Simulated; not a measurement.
# F2S2Ho2, PBE +U: a self-consistent calculation at fixed positions

Program: an electronic-structure code (development build), plane waves with its own PAW datasets. The cell is a known structure type with other elements put in, at an estimated volume. It was generated, and needn't be a real material.

## Input

Lengths are in Å, energies in eV and positions fractional. Keys for the starting density, mixing and convergence are left out.

```yaml
crystal:
  lattice:
    - [3.76136677, 0.0, 0.0]
    - [0.0, 3.76136677, 0.0]
    - [0.0, 0.0, 6.8411672]
  atoms:
    - { symbol: F, position: [0.75, 0.25, 0.0] }
    - { symbol: F, position: [0.25, 0.75, 0.0] }
    - { symbol: S, position: [0.25, 0.25, 0.6449] }
    - { symbol: S, position: [0.75, 0.75, 0.3551] }
    - { symbol: Ho, position: [0.25, 0.25, 0.22864] }
    - { symbol: Ho, position: [0.75, 0.75, 0.77136] }
kpoints:
  mp_grid: { grid: [5, 5, 3], shift: [0.0, 0.0, 0.5] }
magnetization:
  spin_polarized: true
scf:
  occupations: { method: fermi_dirac, width: 0.0534 }
hamiltonian:
  pseudopotentials: { kind: paw }
  xc: pbe
  hubbard:
    projectors: all-electron-ortho-atomic
    sites: [{ species: Ho, l: f, u_eff: 2.15 }]
basis:
  ecutwfc: 420
```

## Result

- Free energy: -26070.5410 eV per cell, -4345.0902 eV per atom (its zero depends on the PAW datasets)
- Energy extrapolated to zero smearing: -26070.5408 eV per cell
- Valence electrons: 68
- k-points at the start of the run: 38 (the crystal's symmetry wasn't imposed)
- Spin: collinear
- Total spin moment of the cell: about 0.0 μB

Electrons near each atom are the smooth valence density's integral over a sphere (radii in Å: F 0.96, S 1.32, Ho 1.40). The spheres may overlap, only waves up to 11 Å⁻¹ are summed, and the values aren't ionic charges. The spin moments are the program's own, from other spheres that don't overlap.

| Atom | Electrons | Spin moment, μB |
|---|---|---|
| F 1 | 6.73 | 0.00 |
| F 2 | 6.73 | 0.00 |
| S 3 | 5.45 | -0.01 |
| S 4 | 5.45 | 0.01 |
| Ho 5 | 18.72 | 3.89 |
| Ho 6 | 18.72 | -3.89 |

Long-wave Fourier components of the smooth valence density, as its integral over the cell times exp(-iG·r), in electrons:

| h k l | d, Å | Re | Im |
|---|---|---|---|
| 0 0 1 | 6.841 | 12.0 | 0.00 |
| 0 0 2 | 3.421 | -18.1 | 0.00 |
| 0 1 1 | 3.296 | -23.2 | 0.00 |
| 0 1 -1 | 3.296 | 23.2 | 0.00 |
| 1 0 1 | 3.296 | -23.2 | 0.00 |
| 1 0 -1 | 3.296 | 23.2 | 0.00 |
| 1 1 0 | 2.660 | -18.5 | 0.00 |
| 1 -1 0 | 2.660 | 18.5 | 0.00 |
| 0 1 2 | 2.531 | -9.86 | 0.00 |
| 0 1 -2 | 2.531 | 9.86 | 0.00 |
| 1 0 2 | 2.531 | -9.86 | 0.00 |
| 1 0 -2 | 2.531 | 9.86 | 0.00 |
| 1 1 1 | 2.479 | 8.81 | 0.00 |
| 1 1 -1 | 2.479 | 8.81 | 0.00 |

This state isn't known to be the ground state. An open f shell has many self-consistent states, and a run often ends in a higher one.
